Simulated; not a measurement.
# Pt4V4, r2SCAN: a self-consistent calculation at fixed positions

Program: an electronic-structure code (development build), plane waves with its own PAW datasets. The cell is strained, with displaced atoms. It was generated, and needn't be a real material.

## Input

Lengths are in Å, energies in eV and positions fractional. Keys for the starting density, mixing and convergence are left out.

```yaml
crystal:
  lattice:
    - [7.659367, -0.010697, -0.03961]
    - [-0.005348, 3.783932, 0.013515]
    - [-0.020169, 0.013764, 3.828168]
  atoms:
    - { symbol: Pt, position: [0.001308, 0.914237, 0.102682] }
    - { symbol: Pt, position: [0.500216, 0.899445, 0.988461] }
    - { symbol: Pt, position: [0.224877, 0.5238, 0.9951] }
    - { symbol: Pt, position: [0.729006, 0.510995, 0.016573] }
    - { symbol: V, position: [0.01685, 0.480206, 0.575057] }
    - { symbol: V, position: [0.523314, 0.420495, 0.429759] }
    - { symbol: V, position: [0.276058, 0.024854, 0.464408] }
    - { symbol: V, position: [0.781489, 0.887257, 0.477174] }
kpoints:
  mp_grid: { grid: [3, 5, 5], shift: [0.0, 0.5, 0.5] }
magnetization:
  spin_polarized: false
scf:
  occupations: { method: cold, width: 0.1744 }
  lower_state_search: "off"
hamiltonian:
  pseudopotentials: { kind: paw }
  xc: r2scan
basis:
  ecutwfc: 500
```

## Result

- Free energy: -61813.9842 eV per cell, -7726.7480 eV per atom (its zero depends on the PAW datasets)
- Energy extrapolated to zero smearing: -61813.9846 eV per cell
- Valence electrons: 124
- k-points at the start of the run: 38
- Spin: not polarised

Electrons near each atom are the smooth valence density's integral over a sphere (radii in Å: Pt 1.40, V 1.40). The spheres may overlap, only waves up to 11 Å⁻¹ are summed, and the values aren't ionic charges.

| Atom | Electrons |
|---|---|
| Pt 1 | 17.71 |
| Pt 2 | 17.57 |
| Pt 3 | 17.62 |
| Pt 4 | 17.73 |
| V 5 | 12.79 |
| V 6 | 12.72 |
| V 7 | 12.51 |
| V 8 | 12.95 |

Long-wave Fourier components of the smooth valence density, as its integral over the cell times exp(-iG·r), in electrons:

| h k l | d, Å | Re | Im |
|---|---|---|---|
| 1 0 0 | 7.659 | 0.88 | 0.36 |
| 2 0 0 | 3.829 | 1.75 | -5.66 |
| 0 0 1 | 3.828 | 12.9 | -11.2 |
| 0 1 0 | 3.784 | -5.37 | 16.1 |
| 1 0 -1 | 3.438 | -4.23 | -0.63 |
| 1 0 1 | 3.410 | -0.52 | -0.35 |
| 1 -1 0 | 3.396 | 4.85 | -6.38 |
| 1 1 0 | 3.389 | -6.62 | 1.35 |
| 2 0 -1 | 2.721 | -0.87 | -6.12 |
| 0 1 1 | 2.701 | -3.12 | 5.32 |
| 2 -1 0 | 2.695 | 10.5 | 12.8 |
| 2 0 1 | 2.693 | 0.12 | -9.23 |
| 2 1 0 | 2.688 | 6.33 | 14.4 |
| 0 1 -1 | 2.682 | -6.90 | 19.0 |

This state isn't known to be the ground state.
